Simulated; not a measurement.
# CoO3Sr, r2SCAN: a self-consistent calculation at fixed positions

Program: an electronic-structure code (development build), plane waves with its own PAW datasets. The cell is a known structure type with other elements put in, at an estimated volume. It was generated, and needn't be a real material.

## Input

Lengths are in Å, energies in eV and positions fractional. Keys for the starting density, mixing and convergence are left out.

```yaml
crystal:
  lattice:
    - [3.94611463, 0.0, 0.0]
    - [0.0, 3.94611463, 0.0]
    - [0.0, 0.0, 3.94611463]
  atoms:
    - { symbol: Co, position: [0.0, 0.0, 0.0], spin: 3.0 }
    - { symbol: O, position: [0.5, 0.0, 0.0] }
    - { symbol: O, position: [0.0, 0.5, 0.0] }
    - { symbol: O, position: [0.0, 0.0, 0.5] }
    - { symbol: Sr, position: [0.5, 0.5, 0.5] }
kpoints:
  mp_grid: { grid: [5, 5, 5], shift: [0.5, 0.5, 0.5] }
magnetization:
  spin_polarized: true
scf:
  occupations: { method: fermi_dirac }
hamiltonian:
  pseudopotentials: { kind: paw }
  xc: r2scan
basis:
  ecutwfc: 500
```

## Result

- Free energy: -10394.0962 eV per cell, -2078.8192 eV per atom (its zero depends on the PAW datasets)
- Energy extrapolated to zero smearing: -10394.0488 eV per cell
- Valence electrons: 45
- k-points at the start of the run: 63 (the crystal's symmetry wasn't imposed)
- Spin: collinear
- Total spin moment of the cell: about 3.2 μB

Electrons near each atom are the smooth valence density's integral over a sphere (radii in Å: Co 1.39, O 0.95, Sr 1.40). The spheres may overlap, only waves up to 11 Å⁻¹ are summed, and the values aren't ionic charges. The spin moments are the program's own, from other spheres that don't overlap.

| Atom | Electrons | Spin moment, μB |
|---|---|---|
| Co 1 | 17.03 | 2.43 |
| O 2 | 5.63 | 0.21 |
| O 3 | 5.63 | 0.21 |
| O 4 | 5.63 | 0.21 |
| Sr 5 | 7.99 | 0.00 |

Long-wave Fourier components of the smooth valence density, as its integral over the cell times exp(-iG·r), in electrons:

| h k l | d, Å | Re | Im |
|---|---|---|---|
| 0 0 1 | 3.946 | 12.8 | 0.00 |
| 0 1 0 | 3.946 | 12.8 | 0.00 |
| 1 0 0 | 3.946 | 12.8 | 0.00 |
| 0 1 1 | 2.790 | 11.8 | 0.00 |
| 0 1 -1 | 2.790 | 11.8 | 0.00 |
| 1 0 1 | 2.790 | 11.8 | 0.00 |
| 1 0 -1 | 2.790 | 11.8 | 0.00 |
| 1 1 0 | 2.790 | 11.8 | 0.00 |
| 1 -1 0 | 2.790 | 11.8 | 0.00 |
| 1 1 1 | 2.278 | -3.23 | 0.00 |
| 1 1 -1 | 2.278 | -3.24 | 0.00 |
| 1 -1 1 | 2.278 | -3.23 | 0.00 |
| 1 -1 -1 | 2.278 | -3.23 | 0.00 |
| 0 0 2 | 1.973 | 20.4 | 0.00 |

This state isn't known to be the ground state.
